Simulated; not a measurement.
# Au4In6Rb, r2SCAN: a self-consistent calculation at fixed positions

Program: an electronic-structure code (development build), plane waves with its own PAW datasets. The cell is a slab in vacuum. It was generated, and needn't be a real material.

## Input

Lengths are in Å, energies in eV and positions fractional. Keys for the starting density, mixing and convergence are left out.

```yaml
crystal:
  lattice:
    - [7.917183, 0.0, 0.0]
    - [-0.133793, 4.498024, 0.0]
    - [0.0, 0.0, 22.95947093]
  atoms:
    - { symbol: Au, position: [0.929815, 0.018273, 0.51025985] }
    - { symbol: Au, position: [0.423923, 0.502085, 0.48696983] }
    - { symbol: Au, position: [0.234844, 0.505026, 0.37152253] }
    - { symbol: Au, position: [0.613018, 0.506635, 0.37021759] }
    - { symbol: In, position: [0.93921, 0.514354, 0.42824934] }
    - { symbol: In, position: [0.132089, 0.511871, 0.55342947] }
    - { symbol: In, position: [0.722092, 0.515652, 0.55213136] }
    - { symbol: In, position: [0.925653, 0.032198, 0.62978241] }
    - { symbol: In, position: [0.618549, 0.025877, 0.44791046] }
    - { symbol: In, position: [0.239837, 0.009637, 0.45008421] }
    - { symbol: Rb, position: [0.426901, 0.02851, 0.60868236] }
kpoints:
  mp_grid: { grid: [3, 4, 1], shift: [0.5, 0.5, 0.0] }
magnetization:
  spin_polarized: false
scf:
  occupations: { method: fermi_dirac, width: 0.039 }
  lower_state_search: "off"
hamiltonian:
  pseudopotentials: { kind: paw }
  xc: r2scan
efield:
  axis: 3
  dipole_correction: true
basis:
  ecutwfc: 500
```

## Result

- Free energy: -89602.6979 eV per cell, -8145.6998 eV per atom (its zero depends on the PAW datasets)
- Energy extrapolated to zero smearing: -89602.6877 eV per cell
- Valence electrons: 163
- k-points at the start of the run: 6
- Spin: not polarised

Electrons near each atom are the smooth valence density's integral over a sphere (radii in Å: Au 1.40, In 1.40, Rb 1.40). The spheres may overlap, only waves up to 11 Å⁻¹ are summed, and the values aren't ionic charges.

| Atom | Electrons |
|---|---|
| Au 1 | 17.99 |
| Au 2 | 17.97 |
| Au 3 | 17.79 |
| Au 4 | 17.75 |
| In 5 | 11.43 |
| In 6 | 11.47 |
| In 7 | 11.45 |
| In 8 | 11.37 |
| In 9 | 11.44 |
| In 10 | 11.47 |
| Rb 11 | 7.49 |

Long-wave Fourier components of the smooth valence density, as its integral over the cell times exp(-iG·r), in electrons:

| h k l | d, Å | Re | Im |
|---|---|---|---|
| 0 0 1 | 22.959 | -139 | -18.1 |
| 0 0 2 | 11.480 | 82.5 | 25.9 |
| 1 0 0 | 7.914 | 1.32 | -1.13 |
| 0 0 3 | 7.653 | -23.8 | -20.2 |
| 1 0 1 | 7.482 | -9.29 | 14.6 |
| 1 0 -1 | 7.482 | 5.08 | -13.2 |
| 1 0 2 | 6.516 | 14.1 | -19.1 |
| 1 0 -2 | 6.516 | -6.43 | 19.8 |
| 0 0 4 | 5.740 | -9.46 | 6.38 |
| 1 0 3 | 5.501 | -13.2 | 13.4 |
| 1 0 -3 | 5.501 | 3.28 | -16.1 |
| 1 0 4 | 4.646 | 7.76 | -4.02 |
| 1 0 -4 | 4.646 | 0.24 | 7.24 |
| 0 0 5 | 4.592 | 10.7 | 5.67 |

This state isn't known to be the ground state.
